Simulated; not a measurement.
# LuV, r2SCAN: a self-consistent calculation at fixed positions

Program: an electronic-structure code (development build), plane waves with its own PAW datasets. The cell is a known structure type with other elements put in, then strained and with its atoms displaced. It was generated, and needn't be a real material.

## Input

Lengths are in Å, energies in eV and positions fractional. Keys for the starting density, mixing and convergence are left out.

```yaml
crystal:
  lattice:
    - [0.004904, 2.691741, 2.669897]
    - [2.695328, -0.001353, 2.676154]
    - [2.694701, 2.697371, -0.000727]
  atoms:
    - { symbol: Lu, position: [0.045496, 0.039382, 0.94862] }
    - { symbol: V, position: [0.572788, 0.503747, 0.466333] }
kpoints:
  mp_grid: { grid: [6, 6, 6], shift: [0.5, 0.5, 0.0] }
magnetization:
  spin_polarized: false
scf:
  occupations: { method: gaussian, width: 0.0172 }
  lower_state_search: "off"
hamiltonian:
  pseudopotentials: { kind: paw }
  xc: r2scan
basis:
  ecutwfc: 500
```

## Result

- Free energy: -17657.7880 eV per cell, -8828.8940 eV per atom (its zero depends on the PAW datasets)
- Energy extrapolated to zero smearing: -17657.7876 eV per cell
- Valence electrons: 38
- k-points at the start of the run: 108
- Spin: not polarised

Electrons near each atom are the smooth valence density's integral over a sphere (radii in Å: Lu 1.40, V 1.40). The spheres may overlap, only waves up to 11 Å⁻¹ are summed, and the values aren't ionic charges.

| Atom | Electrons |
|---|---|
| Lu 1 | 23.30 |
| V 2 | 12.28 |

Long-wave Fourier components of the smooth valence density, as its integral over the cell times exp(-iG·r), in electrons:

| h k l | d, Å | Re | Im |
|---|---|---|---|
| 0 1 0 | 3.106 | 8.48 | -4.07 |
| 0 0 1 | 3.105 | 8.30 | 3.76 |
| 1 1 1 | 3.104 | 8.93 | -1.40 |
| 1 0 0 | 3.096 | 9.16 | -1.20 |
| 1 0 1 | 2.695 | 23.5 | -1.26 |
| 0 1 1 | 2.693 | 23.5 | 2.63 |
| 1 1 0 | 2.673 | 20.5 | -11.6 |
| 1 1 2 | 1.906 | 17.3 | 1.03 |
| 1 -1 0 | 1.903 | 16.8 | -2.73 |
| 0 1 -1 | 1.901 | 15.3 | -7.69 |
| 1 2 1 | 1.899 | 15.8 | -6.82 |
| 2 1 1 | 1.896 | 14.5 | -9.25 |
| 1 0 -1 | 1.895 | 14.0 | -10.1 |
| 1 0 2 | 1.625 | 4.72 | 3.59 |

This state isn't known to be the ground state.
